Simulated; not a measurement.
# SnMgLiPd, r2SCAN: a self-consistent calculation at fixed positions

Program: an electronic-structure code (development build), plane waves with its own PAW datasets. The cell is a crystal's, with a point defect. It was generated, and needn't be a real material.

## Input

Lengths are in Å, energies in eV and positions fractional. Keys for the starting density, mixing and convergence are left out.

```yaml
crystal:
  lattice:
    - [-0.006702, 3.189837, 3.128555]
    - [3.1749, 0.052828, 3.069025]
    - [3.306385, 3.261791, -0.078656]
  atoms:
    - { symbol: Sn, position: [0.992833, 0.998049, 0.977716] }
    - { symbol: Mg, position: [0.728773, 0.78662, 0.770034] }
    - { symbol: Li, position: [0.49322, 0.487996, 0.504503] }
    - { symbol: Pd, position: [0.240231, 0.223686, 0.28118] }
kpoints:
  mp_grid: { grid: [5, 5, 5], shift: [0.5, 0.0, 0.0] }
magnetization:
  spin_polarized: false
scf:
  occupations: { method: cold, width: 0.068 }
  lower_state_search: "off"
hamiltonian:
  pseudopotentials: { kind: paw }
  xc: r2scan
basis:
  ecutwfc: 500
```

## Result

- Free energy: -15157.3828 eV per cell, -3789.3457 eV per atom (its zero depends on the PAW datasets)
- Energy extrapolated to zero smearing: -15157.3831 eV per cell
- Valence electrons: 45
- k-points at the start of the run: 63
- Spin: not polarised

Electrons near each atom are the smooth valence density's integral over a sphere (radii in Å: Sn 1.40, Mg 1.40, Li 1.40, Pd 1.40). The spheres may overlap, only waves up to 11 Å⁻¹ are summed, and the values aren't ionic charges.

| Atom | Electrons |
|---|---|
| Sn 1 | 12.52 |
| Mg 2 | 9.13 |
| Li 3 | 2.89 |
| Pd 4 | 17.40 |

Long-wave Fourier components of the smooth valence density, as the integral over the cell of the density times exp(-iG·r), in electrons:

| h k l | d, Å | Re | Im |
|---|---|---|---|
| 0 0 1 | 3.794 | 5.86 | -4.25 |
| 1 0 0 | 3.684 | 7.27 | -5.44 |
| 1 1 1 | 3.671 | 5.15 | 7.61 |
| 0 1 0 | 3.594 | 11.3 | -5.68 |
| 0 1 1 | 3.240 | -8.67 | 4.38 |
| 1 0 1 | 3.198 | -9.02 | 3.24 |
| 1 1 0 | 3.136 | -8.59 | -1.32 |
| 1 1 2 | 2.321 | 22.2 | -1.45 |
| 1 0 -1 | 2.304 | 22.4 | 3.40 |
| 0 1 -1 | 2.244 | 21.7 | 1.81 |
| 2 1 1 | 2.234 | 21.9 | 1.88 |
| 1 -1 0 | 2.233 | 21.8 | 1.44 |
| 1 2 1 | 2.206 | 21.0 | 0.47 |
| 0 1 2 | 1.992 | 2.44 | 3.53 |

This state isn't known to be the ground state.
